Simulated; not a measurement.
# Bi2IO4Lu, PBE: a self-consistent calculation at fixed positions

Program: an electronic-structure code (development build), plane waves with its own PAW datasets. The cell is strained, with displaced atoms. It was generated, and needn't be a real material.

## Input

Lengths are in Å, energies in eV and positions fractional. Keys for the starting density, mixing and convergence are left out.

```yaml
crystal:
  lattice:
    - [3.966721, -0.069988, 0.107258]
    - [-0.069988, 4.012542, -0.087988]
    - [0.264427, -0.216918, 9.426447]
  atoms:
    - { symbol: Bi, position: [0.49331, 0.505075, 0.741734] }
    - { symbol: Bi, position: [0.493875, 0.49485, 0.257874] }
    - { symbol: I, position: [0.994681, 9.0e-06, 0.497614] }
    - { symbol: O, position: [0.503821, 0.010639, 0.856267] }
    - { symbol: O, position: [0.994096, 0.499895, 0.862102] }
    - { symbol: O, position: [0.500231, 0.998077, 0.143279] }
    - { symbol: O, position: [0.000625, 0.502445, 0.144213] }
    - { symbol: Lu, position: [0.019593, 0.007671, 0.996395] }
kpoints:
  mp_grid: { grid: [5, 5, 2], shift: [0.0, 0.0, 0.0] }
magnetization:
  spin_polarized: false
scf:
  occupations: { method: fermi_dirac }
  lower_state_search: "off"
hamiltonian:
  pseudopotentials: { kind: paw }
  xc: pbe
total_charge: -2
basis:
  ecutwfc: 420
```

## Result

- Free energy: -49288.0104 eV per cell, -6161.0013 eV per atom (its zero depends on the PAW datasets)
- Energy extrapolated to zero smearing: -49287.9611 eV per cell
- Valence electrons: 98
- k-points at the start of the run: 26
- Spin: not polarised

Electrons near each atom are the smooth valence density's integral over a sphere (radii in Å: Bi 1.40, I 1.40, O 0.95, Lu 1.40). The spheres may overlap, only waves up to 11 Å⁻¹ are summed, and the values aren't ionic charges.

| Atom | Electrons |
|---|---|
| Bi 1 | 12.95 |
| Bi 2 | 12.96 |
| I 3 | 15.26 |
| O 4 | 5.71 |
| O 5 | 5.71 |
| O 6 | 5.70 |
| O 7 | 5.71 |
| Lu 8 | 22.94 |

Long-wave Fourier components of the smooth valence density, as its integral over the cell times exp(-iG·r), in electrons:

| h k l | d, Å | Re | Im |
|---|---|---|---|
| 0 0 1 | 9.409 | 21.0 | 0.16 |
| 0 0 2 | 4.705 | 7.64 | 1.36 |
| 0 1 0 | 4.008 | 11.9 | -1.16 |
| 1 0 0 | 3.961 | 11.7 | -2.50 |
| 0 1 -1 | 3.746 | 8.31 | -1.42 |
| 1 0 1 | 3.723 | 8.05 | -2.40 |
| 0 1 1 | 3.631 | 7.87 | -0.67 |
| 1 0 -1 | 3.582 | 8.34 | -2.58 |
| 0 0 3 | 3.136 | -6.93 | 1.19 |
| 0 1 -2 | 3.119 | 43.5 | -1.86 |
| 1 0 2 | 3.114 | 44.1 | 0.00 |
| 0 1 2 | 2.987 | 43.0 | 0.24 |
| 1 0 -2 | 2.952 | 42.7 | -2.36 |
| 1 -1 0 | 2.865 | 23.8 | -0.66 |

This state isn't known to be the ground state.
